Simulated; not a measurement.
# Nd2Cu2Ga6, PBE: a self-consistent calculation at fixed positions

Program: an electronic-structure code (development build), plane waves with its own PAW datasets. The cell is disordered. It was generated, and needn't be a real material.

## Input

Lengths are in Å, energies in eV and positions fractional. Keys for the starting density, mixing and convergence are left out.

```yaml
crystal:
  lattice:
    - [6.187209, -0.222334, 0.000332]
    - [0.156432, 6.049935, 0.06509]
    - [0.36833, -1.146294, 5.452754]
  atoms:
    - { symbol: Nd, position: [0.933696, 0.176727, 0.060339] }
    - { symbol: Nd, position: [0.707437, 0.978317, 0.531247] }
    - { symbol: Cu, position: [0.798063, 0.470509, 0.54449] }
    - { symbol: Cu, position: [0.032246, 0.681955, 0.861722] }
    - { symbol: Ga, position: [0.047472, 0.679041, 0.291686] }
    - { symbol: Ga, position: [0.524746, 0.428199, 0.228855] }
    - { symbol: Ga, position: [0.337332, 0.695848, 0.559539] }
    - { symbol: Ga, position: [0.389689, 0.131537, 0.918963] }
    - { symbol: Ga, position: [0.297965, 0.996185, 0.296952] }
    - { symbol: Ga, position: [0.162441, 0.297527, 0.627821] }
kpoints:
  mp_grid: { grid: [3, 3, 4], shift: [0.0, 0.0, 0.5] }
magnetization:
  spin_polarized: false
scf:
  occupations: { method: fermi_dirac }
  lower_state_search: "off"
hamiltonian:
  pseudopotentials: { kind: paw }
  xc: pbe
basis:
  ecutwfc: 420
```

## Result

- Free energy: -50606.5995 eV per cell, -5060.6599 eV per atom (its zero depends on the PAW datasets)
- Energy extrapolated to zero smearing: -50606.0054 eV per cell
- Valence electrons: 144
- k-points at the start of the run: 18
- Spin: not polarised

Electrons near each atom are the smooth valence density's integral over a sphere (radii in Å: Nd 1.40, Cu 1.40, Ga 1.40). The spheres may overlap, only waves up to 11 Å⁻¹ are summed, and the values aren't ionic charges.

| Atom | Electrons |
|---|---|
| Nd 1 | 11.62 |
| Nd 2 | 11.66 |
| Cu 3 | 18.55 |
| Cu 4 | 18.51 |
| Ga 5 | 12.23 |
| Ga 6 | 12.04 |
| Ga 7 | 12.28 |
| Ga 8 | 12.23 |
| Ga 9 | 12.30 |
| Ga 10 | 12.17 |

Long-wave Fourier components of the smooth valence density, as its integral over the cell times exp(-iG·r), in electrons:

| h k l | d, Å | Re | Im |
|---|---|---|---|
| 1 0 0 | 6.175 | 17.1 | -11.5 |
| 0 1 0 | 5.939 | -11.8 | 1.27 |
| 0 0 1 | 5.465 | -19.4 | 0.90 |
| 0 1 -1 | 4.474 | 16.3 | -3.16 |
| 1 1 0 | 4.289 | -6.95 | 2.12 |
| 1 -1 0 | 4.271 | -20.4 | -27.9 |
| 1 0 1 | 4.248 | 6.87 | 1.82 |
| 1 0 -1 | 3.952 | 6.61 | -20.9 |
| 1 -1 1 | 3.724 | -3.17 | -18.4 |
| 0 1 1 | 3.683 | 12.8 | -13.0 |
| 1 1 -1 | 3.529 | 5.13 | 37.8 |
| 1 1 1 | 3.237 | -6.01 | -0.29 |
| 1 -1 -1 | 3.094 | 16.0 | -5.96 |
| 2 0 0 | 3.087 | 2.37 | 10.4 |

This state isn't known to be the ground state.
